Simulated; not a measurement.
# Cr2V2O8, PBE +U: a self-consistent calculation at fixed positions

Program: an electronic-structure code (development build), plane waves with its own PAW datasets. The cell is a known structure type with other elements put in, at an estimated volume. It was generated, and needn't be a real material.

## Input

Lengths are in Å, energies in eV and positions fractional. Keys for the starting density, mixing and convergence are left out.

```yaml
crystal:
  lattice:
    - [3.48681823, 0.0, 0.0]
    - [1.74340961, -6.69119475, 0.0]
    - [0.0, 0.0, -5.00633557]
  atoms:
    - { symbol: Cr, position: [0.3183, 0.3634, 0.75], spin: 2.1 }
    - { symbol: Cr, position: [0.6817, 0.6366, 0.25], spin: -2.1 }
    - { symbol: V, position: [0.0819, 0.8362, 0.75], spin: 1.4 }
    - { symbol: V, position: [0.9181, 0.1638, 0.25], spin: -1.4 }
    - { symbol: O, position: [0.0, 0.0, 0.0] }
    - { symbol: O, position: [0.0, 0.0, 0.5] }
    - { symbol: O, position: [0.6105, 0.779, 0.75] }
    - { symbol: O, position: [0.3895, 0.221, 0.25] }
    - { symbol: O, position: [0.1763, 0.6474, 0.513] }
    - { symbol: O, position: [0.8237, 0.3526, 0.013] }
    - { symbol: O, position: [0.8237, 0.3526, 0.487] }
    - { symbol: O, position: [0.1763, 0.6474, 0.987] }
  symmetry: { detect: false, time_reversal: true }
kpoints:
  mp_grid: { grid: [5, 3, 4], shift: [0.5, 0.5, 0.0] }
magnetization:
  spin_polarized: true
scf:
  occupations: { method: fermi_dirac, width: 0.033 }
hamiltonian:
  pseudopotentials: { kind: paw }
  xc: pbe
  hubbard:
    projectors: all-electron-ortho-atomic
    sites: [{ species: Cr, l: d, u_eff: 5.94 }]
basis:
  ecutwfc: 420
```

## Result

- Free energy: -17109.8516 eV per cell, -1425.8210 eV per atom (its zero depends on the PAW datasets)
- Energy extrapolated to zero smearing: -17109.8457 eV per cell
- Valence electrons: 102
- k-points at the start of the run: 31
- Spin: collinear
- Total spin moment of the cell: about -6.0 μB

Electrons near each atom are the smooth valence density's integral over a sphere (radii in Å: Cr 1.40, V 1.40, O 0.95). The spheres may overlap, only waves up to 11 Å⁻¹ are summed, and the values aren't ionic charges. The spin moments are the program's own, from other spheres that don't overlap.

| Atom | Electrons | Spin moment, μB |
|---|---|---|
| Cr 1 | 12.96 | -3.18 |
| Cr 2 | 12.96 | -3.18 |
| V 3 | 16.30 | -0.08 |
| V 4 | 16.30 | -0.08 |
| O 5 | 5.96 | 0.07 |
| O 6 | 5.96 | 0.07 |
| O 7 | 5.80 | 0.15 |
| O 8 | 5.80 | 0.15 |
| O 9 | 5.77 | 0.30 |
| O 10 | 5.77 | 0.30 |
| O 11 | 5.77 | 0.30 |
| O 12 | 5.77 | 0.30 |

Long-wave Fourier components of the smooth valence density, as its integral over the cell times exp(-iG·r), in electrons:

| h k l | d, Å | Re | Im |
|---|---|---|---|
| 0 1 0 | 6.691 | -4.87 | 0.00 |
| 0 1 1 | 4.008 | -11.8 | 0.00 |
| 0 1 -1 | 4.008 | 11.8 | 0.00 |
| 1 1 0 | 3.374 | 17.9 | 0.00 |
| 1 0 0 | 3.374 | 17.9 | 0.00 |
| 0 2 0 | 3.346 | -15.6 | 0.00 |
| 1 1 1 | 2.798 | -19.5 | 0.00 |
| 1 1 -1 | 2.798 | 19.5 | 0.00 |
| 1 0 1 | 2.798 | 19.5 | 0.00 |
| 1 0 -1 | 2.798 | -19.5 | 0.00 |
| 0 2 1 | 2.782 | -32.9 | 0.00 |
| 0 2 -1 | 2.782 | 32.9 | 0.00 |
| 1 2 0 | 2.747 | 13.2 | 0.00 |
| 1 -1 0 | 2.747 | 13.2 | 0.00 |

This state isn't known to be the ground state.
